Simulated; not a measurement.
# Nd2V2F8, r2SCAN +U: a self-consistent calculation at fixed positions

Program: an electronic-structure code (development build), plane waves with its own PAW datasets. The cell is a known structure type with other elements put in, at an estimated volume. It was generated, and needn't be a real material.

## Input

Lengths are in Å, energies in eV and positions fractional. Keys for the starting density, mixing and convergence are left out.

```yaml
crystal:
  lattice:
    - [-3.82253, 3.82253, 3.353188]
    - [3.82253, -3.82253, 3.353188]
    - [3.82253, 3.82253, -3.353188]
  atoms:
    - { symbol: Nd, position: [0.0, 0.0, 0.0] }
    - { symbol: Nd, position: [0.75, 0.25, 0.5] }
    - { symbol: V, position: [0.5, 0.5, 0.0] }
    - { symbol: V, position: [0.25, 0.75, 0.5] }
    - { symbol: F, position: [0.54, 0.35, 0.19] }
    - { symbol: F, position: [0.1, 0.41, 0.31] }
    - { symbol: F, position: [0.16, 0.35, 0.81] }
    - { symbol: F, position: [0.1, 0.79, 0.69] }
    - { symbol: F, position: [0.21, 0.9, 0.31] }
    - { symbol: F, position: [0.65, 0.46, 0.81] }
    - { symbol: F, position: [0.59, 0.9, 0.69] }
    - { symbol: F, position: [0.65, 0.84, 0.19] }
kpoints:
  mp_grid: { grid: [4, 4, 4], shift: [0.0, 0.0, 0.0] }
magnetization:
  spin_polarized: false
scf:
  occupations: { method: fermi_dirac }
hamiltonian:
  pseudopotentials: { kind: paw }
  xc: r2scan
  hubbard:
    projectors: all-electron-ortho-atomic
    sites:
      - { species: Nd, l: f, u_eff: 4.78 }
      - { species: V, l: d, u_eff: 5.82 }
basis:
  ecutwfc: 500
```

## Result

- Free energy: -26995.3506 eV per cell, -2249.6126 eV per atom (its zero depends on the PAW datasets)
- Energy extrapolated to zero smearing: -26995.2041 eV per cell
- Valence electrons: 110
- k-points at the start of the run: 36 (the crystal's symmetry wasn't imposed)
- Spin: not polarised

Electrons near each atom are the smooth valence density's integral over a sphere (radii in Å: Nd 1.40, V 1.40, F 0.96). The spheres may overlap, only waves up to 11 Å⁻¹ are summed, and the values aren't ionic charges.

| Atom | Electrons |
|---|---|
| Nd 1 | 11.64 |
| Nd 2 | 11.64 |
| V 3 | 14.22 |
| V 4 | 14.21 |
| F 5 | 6.84 |
| F 6 | 6.83 |
| F 7 | 6.83 |
| F 8 | 6.83 |
| F 9 | 6.83 |
| F 10 | 6.84 |
| F 11 | 6.83 |
| F 12 | 6.83 |

Eigenvalues of the Hubbard occupation matrices (for one spin):

- Nd 1 4f: 0.00 0.00 0.00 0.00 0.00 0.96 0.98
- Nd 2 4f: 0.00 0.00 0.00 0.00 0.00 0.96 0.98
- V 3 3d: 0.10 0.10 0.11 0.50 0.97
- V 4 3d: 0.10 0.10 0.11 0.49 0.97

Long-wave Fourier components of the smooth valence density, as its integral over the cell times exp(-iG·r), in electrons:

| h k l | d, Å | Re | Im |
|---|---|---|---|
| 1 0 -1 | 5.042 | -4.21 | 4.20 |
| 0 1 0 | 5.042 | -4.21 | 4.20 |
| 0 1 -1 | 5.042 | -4.21 | -4.20 |
| 1 0 0 | 5.042 | -4.21 | -4.20 |
| 1 -1 -1 | 3.822 | 43.1 | 0.00 |
| 1 -1 1 | 3.822 | 43.1 | 0.00 |
| 2 -1 -1 | 3.046 | -9.10 | -9.10 |
| 0 1 1 | 3.046 | -9.15 | -9.14 |
| 0 1 -2 | 3.046 | -9.15 | 9.15 |
| 1 0 -2 | 3.046 | -9.15 | -9.15 |
| 1 -2 0 | 3.046 | -9.11 | 9.11 |
| 1 -2 1 | 3.046 | -9.10 | -9.10 |
| 2 -1 0 | 3.046 | -9.11 | 9.11 |
| 1 0 1 | 3.046 | -9.15 | 9.14 |

This state isn't known to be the ground state.
